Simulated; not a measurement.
# Au2Br6Cs2, r2SCAN: a self-consistent calculation at fixed positions

Program: an electronic-structure code (development build), plane waves with its own PAW datasets. The cell matches entry 2206091 of the Crystallography Open Database, at 0.981 times its volume per atom.

## Input

Lengths are in Å, energies in eV and positions fractional. Keys for the starting density, mixing and convergence are left out.

```yaml
crystal:
  lattice:
    - [0.0, 7.710001, 0.0]
    - [7.710001, 0.0, 0.0]
    - [3.855001, 3.855001, -5.6181]
  atoms:
    - { symbol: Au, position: [0.0, 0.0, 0.0] }
    - { symbol: Au, position: [0.5, 0.5, 0.0] }
    - { symbol: Br, position: [0.222, 0.222, 0.0] }
    - { symbol: Br, position: [0.222, 0.778, 0.0] }
    - { symbol: Br, position: [0.778, 0.778, 0.0] }
    - { symbol: Br, position: [0.778, 0.222, 0.0] }
    - { symbol: Br, position: [0.7122, 0.7122, 0.5756] }
    - { symbol: Br, position: [0.2878, 0.2878, 0.4244] }
    - { symbol: Cs, position: [0.75, 0.25, 0.5] }
    - { symbol: Cs, position: [0.25, 0.75, 0.5] }
kpoints:
  mp_grid: { grid: [3, 3, 3], shift: [0.0, 0.0, 0.5] }
magnetization:
  spin_polarized: false
scf:
  occupations: { method: gaussian, width: 0.0693 }
  lower_state_search: "off"
hamiltonian:
  pseudopotentials: { kind: paw }
  xc: r2scan
basis:
  ecutwfc: 500
```

## Result

- Free energy: -54466.2982 eV per cell, -5446.6298 eV per atom (its zero depends on the PAW datasets)
- Energy extrapolated to zero smearing: -54466.2982 eV per cell
- Valence electrons: 98
- k-points at the start of the run: 6
- Spin: not polarised

Electrons near each atom are the smooth valence density's integral over a sphere (radii in Å: Au 1.40, Br 1.40, Cs 1.40). The spheres may overlap, only waves up to 11 Å⁻¹ are summed, and the values aren't ionic charges.

| Atom | Electrons |
|---|---|
| Au 1 | 18.02 |
| Au 2 | 17.90 |
| Br 3 | 6.15 |
| Br 4 | 6.15 |
| Br 5 | 6.15 |
| Br 6 | 6.15 |
| Br 7 | 6.19 |
| Br 8 | 6.19 |
| Cs 9 | 6.67 |
| Cs 10 | 6.67 |

Long-wave Fourier components of the smooth valence density, as its integral over the cell times exp(-iG·r), in electrons:

| h k l | d, Å | Re | Im |
|---|---|---|---|
| 0 1 0 | 6.357 | 1.24 | 0.00 |
| 0 1 1 | 6.357 | 1.24 | 0.00 |
| 1 0 0 | 6.357 | 1.24 | 0.00 |
| 1 0 1 | 6.357 | 1.24 | 0.00 |
| 0 0 1 | 5.618 | 32.1 | 0.00 |
| 1 1 1 | 5.452 | 31.4 | 0.00 |
| 1 -1 0 | 5.452 | 31.4 | 0.00 |
| 1 1 0 | 3.913 | 30.1 | 0.00 |
| 1 1 2 | 3.913 | 30.1 | 0.00 |
| 1 -1 1 | 3.913 | 30.1 | 0.00 |
| 1 -1 -1 | 3.913 | 30.1 | 0.00 |
| 0 2 1 | 3.855 | 29.5 | 0.00 |
| 2 0 1 | 3.855 | 29.5 | 0.00 |
| 0 1 2 | 3.369 | 6.89 | 0.00 |

This state isn't known to be the ground state.
